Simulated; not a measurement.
# P2Cl2Ba3Sr, r2SCAN: a self-consistent calculation at fixed positions

Program: an electronic-structure code (development build), plane waves with its own PAW datasets. The cell is a crystal's, with a point defect. It was generated, and needn't be a real material.

## Input

Lengths are in Å, energies in eV and positions fractional. Keys for the starting density, mixing and convergence are left out.

```yaml
crystal:
  lattice:
    - [6.926132, 4.007248, -0.013454]
    - [-2.308443, 4.006785, 0.004424]
    - [2.294098, 1.33566, 7.534806]
  atoms:
    - { symbol: P, position: [0.995378, 0.598783, 0.510286] }
    - { symbol: P, position: [0.515817, 0.948137, 0.543183] }
    - { symbol: Cl, position: [0.958944, 0.964191, 0.0236] }
    - { symbol: Cl, position: [0.556313, 0.555957, 0.00515] }
    - { symbol: Ba, position: [0.247237, 0.515801, 0.735581] }
    - { symbol: Ba, position: [0.766652, 0.090172, 0.680092] }
    - { symbol: Ba, position: [0.239186, 0.982828, 0.269358] }
    - { symbol: Sr, position: [0.771496, 0.494027, 0.271407] }
kpoints:
  mp_grid: { grid: [3, 4, 3], shift: [0.5, 0.0, 0.5] }
magnetization:
  spin_polarized: false
scf:
  occupations: { method: fermi_dirac, width: 0.0771 }
  lower_state_search: "off"
hamiltonian:
  pseudopotentials: { kind: paw }
  xc: r2scan
basis:
  ecutwfc: 500
```

## Result

- Free energy: -25147.8158 eV per cell, -3143.4770 eV per atom (its zero depends on the PAW datasets)
- Energy extrapolated to zero smearing: -25147.8158 eV per cell
- Valence electrons: 64
- k-points at the start of the run: 19
- Spin: not polarised

Electrons near each atom are the smooth valence density's integral over a sphere (radii in Å: P 1.39, Cl 1.28, Ba 1.40, Sr 1.40). The spheres may overlap, only waves up to 11 Å⁻¹ are summed, and the values aren't ionic charges.

| Atom | Electrons |
|---|---|
| P 1 | 4.57 |
| P 2 | 4.50 |
| Cl 3 | 6.23 |
| Cl 4 | 6.21 |
| Ba 5 | 7.36 |
| Ba 6 | 7.49 |
| Ba 7 | 7.36 |
| Sr 8 | 7.97 |

Long-wave Fourier components of the smooth valence density, as its integral over the cell times exp(-iG·r), in electrons:

| h k l | d, Å | Re | Im |
|---|---|---|---|
| 1 0 0 | 7.552 | 2.78 | 4.78 |
| 0 0 1 | 7.539 | -2.83 | -0.56 |
| 1 0 1 | 6.522 | 0.55 | -1.79 |
| 1 0 -1 | 4.625 | -1.91 | 2.63 |
| 0 1 0 | 4.624 | -0.97 | 4.11 |
| 1 1 0 | 3.946 | 6.33 | -1.77 |
| 0 1 1 | 3.945 | 0.87 | 0.94 |
| 1 -1 0 | 3.942 | 0.28 | -1.84 |
| 0 1 -1 | 3.938 | -3.53 | 1.19 |
| 2 0 1 | 3.938 | 6.36 | 0.43 |
| 1 0 2 | 3.932 | 2.07 | 4.15 |
| 1 1 1 | 3.777 | -7.10 | -1.31 |
| 2 0 0 | 3.776 | -6.73 | 0.60 |
| 0 0 2 | 3.770 | -3.94 | -5.35 |

This state isn't known to be the ground state.
